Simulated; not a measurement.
# Bi2O4ClGd, PBE +U: a self-consistent calculation at fixed positions

Program: an electronic-structure code (development build), plane waves with its own PAW datasets. The cell is strained, with displaced atoms. It was generated, and needn't be a real material.

## Input

Lengths are in Å, energies in eV and positions fractional. Keys for the starting density, mixing and convergence are left out.

```yaml
crystal:
  lattice:
    - [3.83646, -0.001252, 0.000595]
    - [-0.001252, 3.836943, 0.000505]
    - [0.001369, 0.001162, 8.829206]
  atoms:
    - { symbol: Bi, position: [0.523614, 0.444848, 0.706316] }
    - { symbol: Bi, position: [0.536198, 0.467747, 0.299965] }
    - { symbol: O, position: [0.490129, 0.929974, 0.828471] }
    - { symbol: O, position: [0.011408, 0.436217, 0.877769] }
    - { symbol: O, position: [0.448134, 0.956601, 0.176774] }
    - { symbol: O, position: [0.951255, 0.499808, 0.175598] }
    - { symbol: Cl, position: [0.013807, 0.983358, 0.521644] }
    - { symbol: Gd, position: [0.997104, 0.967021, 0.011094] }
kpoints:
  mp_grid: { grid: [5, 5, 2], shift: [0.5, 0.5, 0.5] }
magnetization:
  spin_polarized: false
scf:
  occupations: { method: fermi_dirac }
hamiltonian:
  pseudopotentials: { kind: paw }
  xc: pbe
  hubbard:
    projectors: atomic
    sites:
      - { species: Gd, l: f, u_eff: 3.9 }
      - { species: O, l: p, u_eff: 4.76 }
basis:
  ecutwfc: 420
```

## Result

- Free energy: -37465.8440 eV per cell, -4683.2305 eV per atom (its zero depends on the PAW datasets)
- Energy extrapolated to zero smearing: -37465.7754 eV per cell
- Valence electrons: 79
- k-points at the start of the run: 25
- Spin: not polarised

Electrons near each atom are the smooth valence density's integral over a sphere (radii in Å: Bi 1.40, O 0.95, Cl 1.28, Gd 1.40). The spheres may overlap, only waves up to 11 Å⁻¹ are summed, and the values aren't ionic charges.

| Atom | Electrons |
|---|---|
| Bi 1 | 12.61 |
| Bi 2 | 12.91 |
| O 3 | 5.74 |
| O 4 | 5.73 |
| O 5 | 5.76 |
| O 6 | 5.83 |
| Cl 7 | 6.22 |
| Gd 8 | 15.82 |

Eigenvalues of the Hubbard occupation matrices (for one spin):

- O 3 2p: 0.90 0.93 0.96
- O 4 2p: 0.91 0.92 0.94
- O 5 2p: 0.91 0.93 0.96
- O 6 2p: 0.91 0.94 0.96
- Gd 8 4f: 0.01 0.01 0.05 0.53 1.00 1.00 1.00

Long-wave Fourier components of the smooth valence density, as its integral over the cell times exp(-iG·r), in electrons:

| h k l | d, Å | Re | Im |
|---|---|---|---|
| 0 0 1 | 8.829 | 14.5 | -1.36 |
| 0 0 2 | 4.415 | -8.61 | -1.22 |
| 0 1 0 | 3.837 | -1.96 | -0.61 |
| 1 0 0 | 3.837 | -1.80 | 2.60 |
| 0 1 1 | 3.519 | 13.2 | 4.61 |
| 1 0 1 | 3.519 | 15.3 | -2.23 |
| 0 1 -1 | 3.519 | 9.17 | 2.67 |
| 1 0 -1 | 3.518 | 13.0 | 0.62 |
| 0 0 3 | 2.943 | 2.33 | 3.10 |
| 0 1 2 | 2.896 | 23.6 | 0.40 |
| 1 0 2 | 2.896 | 28.2 | -4.23 |
| 0 1 -2 | 2.896 | 21.5 | 7.49 |
| 1 0 -2 | 2.895 | 28.0 | -0.08 |
| 1 -1 0 | 2.714 | 8.80 | -6.62 |

This state isn't known to be the ground state.
